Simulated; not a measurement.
# Rb3AuHg, PBE: a self-consistent calculation at fixed positions

Program: an electronic-structure code (development build), plane waves with its own PAW datasets. The cell is a known structure type with other elements put in, at an estimated volume. It was generated, and needn't be a real material.

## Input

Lengths are in Å, energies in eV and positions fractional. Keys for the starting density, mixing and convergence are left out.

```yaml
crystal:
  lattice:
    - [5.712419, 0.0, 0.0]
    - [0.0, 5.712419, 0.0]
    - [0.0, 0.0, 5.712419]
  atoms:
    - { symbol: Rb, position: [0.5, 0.5, 0.0] }
    - { symbol: Rb, position: [0.0, 0.5, 0.5] }
    - { symbol: Rb, position: [0.5, 0.0, 0.5] }
    - { symbol: Au, position: [0.0, 0.0, 0.0] }
    - { symbol: Hg, position: [0.5, 0.5, 0.5] }
kpoints:
  mp_grid: { grid: [3, 3, 3], shift: [0.5, 0.5, 0.5] }
magnetization:
  spin_polarized: false
scf:
  occupations: { method: fermi_dirac }
  lower_state_search: "off"
hamiltonian:
  pseudopotentials: { kind: paw }
  xc: pbe
basis:
  ecutwfc: 420
```

## Result

- Free energy: -36762.4360 eV per cell, -7352.4872 eV per atom (its zero depends on the PAW datasets)
- Energy extrapolated to zero smearing: -36762.3734 eV per cell
- Valence electrons: 66
- k-points at the start of the run: 4
- Spin: not polarised

Electrons near each atom are the smooth valence density's integral over a sphere (radii in Å: Rb 1.40, Au 1.40, Hg 1.40). The spheres may overlap, only waves up to 11 Å⁻¹ are summed, and the values aren't ionic charges.

| Atom | Electrons |
|---|---|
| Rb 1 | 7.55 |
| Rb 2 | 7.55 |
| Rb 3 | 7.55 |
| Au 4 | 17.70 |
| Hg 5 | 18.85 |

Long-wave Fourier components of the smooth valence density, as its integral over the cell times exp(-iG·r), in electrons:

| h k l | d, Å | Re | Im |
|---|---|---|---|
| 0 0 1 | 5.712 | -7.70 | 0.00 |
| 0 1 0 | 5.712 | -7.70 | 0.00 |
| 1 0 0 | 5.712 | -7.70 | 0.00 |
| 0 1 1 | 4.039 | 24.2 | 0.00 |
| 0 1 -1 | 4.039 | 24.2 | 0.00 |
| 1 0 1 | 4.039 | 24.2 | 0.00 |
| 1 0 -1 | 4.039 | 24.2 | 0.00 |
| 1 1 0 | 4.039 | 24.2 | 0.00 |
| 1 -1 0 | 4.039 | 24.2 | 0.00 |
| 1 1 1 | 3.298 | 13.1 | 0.00 |
| 1 1 -1 | 3.298 | 13.1 | 0.00 |
| 1 -1 1 | 3.298 | 13.1 | 0.00 |
| 1 -1 -1 | 3.298 | 13.1 | 0.00 |
| 0 0 2 | 2.856 | 34.8 | 0.00 |

This state isn't known to be the ground state.
